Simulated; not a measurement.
# SbSe4Na3, PBE: a self-consistent calculation at fixed positions

Program: an electronic-structure code (development build), plane waves with its own PAW datasets. The cell matches entry 7222865 of the Crystallography Open Database, at 1.012 times its volume per atom.

## Input

Lengths are in Å, energies in eV and positions fractional. Keys for the starting density, mixing and convergence are left out.

```yaml
crystal:
  lattice:
    - [-3.765806, 3.765806, 3.765806]
    - [3.765806, -3.765806, 3.765806]
    - [3.765806, 3.765806, -3.765806]
  atoms:
    - { symbol: Sb, position: [0.0, 0.0, 0.0] }
    - { symbol: Se, position: [0.3804, 0.3804, 0.3804] }
    - { symbol: Se, position: [0.6196, 0.0, 0.0] }
    - { symbol: Se, position: [0.0, 0.0, 0.6196] }
    - { symbol: Se, position: [0.0, 0.6196, 0.0] }
    - { symbol: Na, position: [0.0, 0.5, 0.5] }
    - { symbol: Na, position: [0.5, 0.0, 0.5] }
    - { symbol: Na, position: [0.5, 0.5, 0.0] }
kpoints:
  mp_grid: { grid: [4, 4, 4], shift: [0.5, 0.5, 0.5] }
magnetization:
  spin_polarized: false
scf:
  occupations: { method: fermi_dirac }
  lower_state_search: "off"
hamiltonian:
  pseudopotentials: { kind: paw }
  xc: pbe
basis:
  ecutwfc: 420
```

## Result

- Free energy: -32825.8448 eV per cell, -4103.2306 eV per atom (its zero depends on the PAW datasets)
- Energy extrapolated to zero smearing: -32825.8446 eV per cell
- Valence electrons: 106
- k-points at the start of the run: 6
- Spin: not polarised

Electrons near each atom are the smooth valence density's integral over a sphere (radii in Å: Sb 1.40, Se 1.40, Na 1.40). The spheres may overlap, only waves up to 11 Å⁻¹ are summed, and the values aren't ionic charges.

| Atom | Electrons |
|---|---|
| Sb 1 | 13.23 |
| Se 2 | 14.99 |
| Se 3 | 14.99 |
| Se 4 | 14.99 |
| Se 5 | 14.99 |
| Na 6 | 8.21 |
| Na 7 | 8.21 |
| Na 8 | 8.21 |

Long-wave Fourier components of the smooth valence density, as its integral over the cell times exp(-iG·r), in electrons:

| h k l | d, Å | Re | Im |
|---|---|---|---|
| 1 0 0 | 5.326 | 11.8 | 0.00 |
| 0 0 1 | 5.326 | 11.8 | 0.00 |
| 0 1 0 | 5.326 | 11.8 | 0.00 |
| 0 1 -1 | 5.326 | 11.8 | 0.00 |
| 1 0 -1 | 5.326 | 11.8 | 0.00 |
| 1 -1 0 | 5.326 | 11.8 | 0.00 |
| 1 1 -1 | 3.766 | -4.33 | 0.00 |
| 1 -1 1 | 3.766 | -4.33 | 0.00 |
| 1 -1 -1 | 3.766 | -4.33 | 0.00 |
| 0 1 -2 | 3.075 | -2.14 | 26.4 |
| 0 2 -1 | 3.075 | -2.14 | -26.4 |
| 1 0 1 | 3.075 | -2.14 | 26.4 |
| 1 0 -2 | 3.075 | -2.14 | 26.4 |
| 1 1 0 | 3.075 | -2.14 | 26.4 |

This state isn't known to be the ground state.
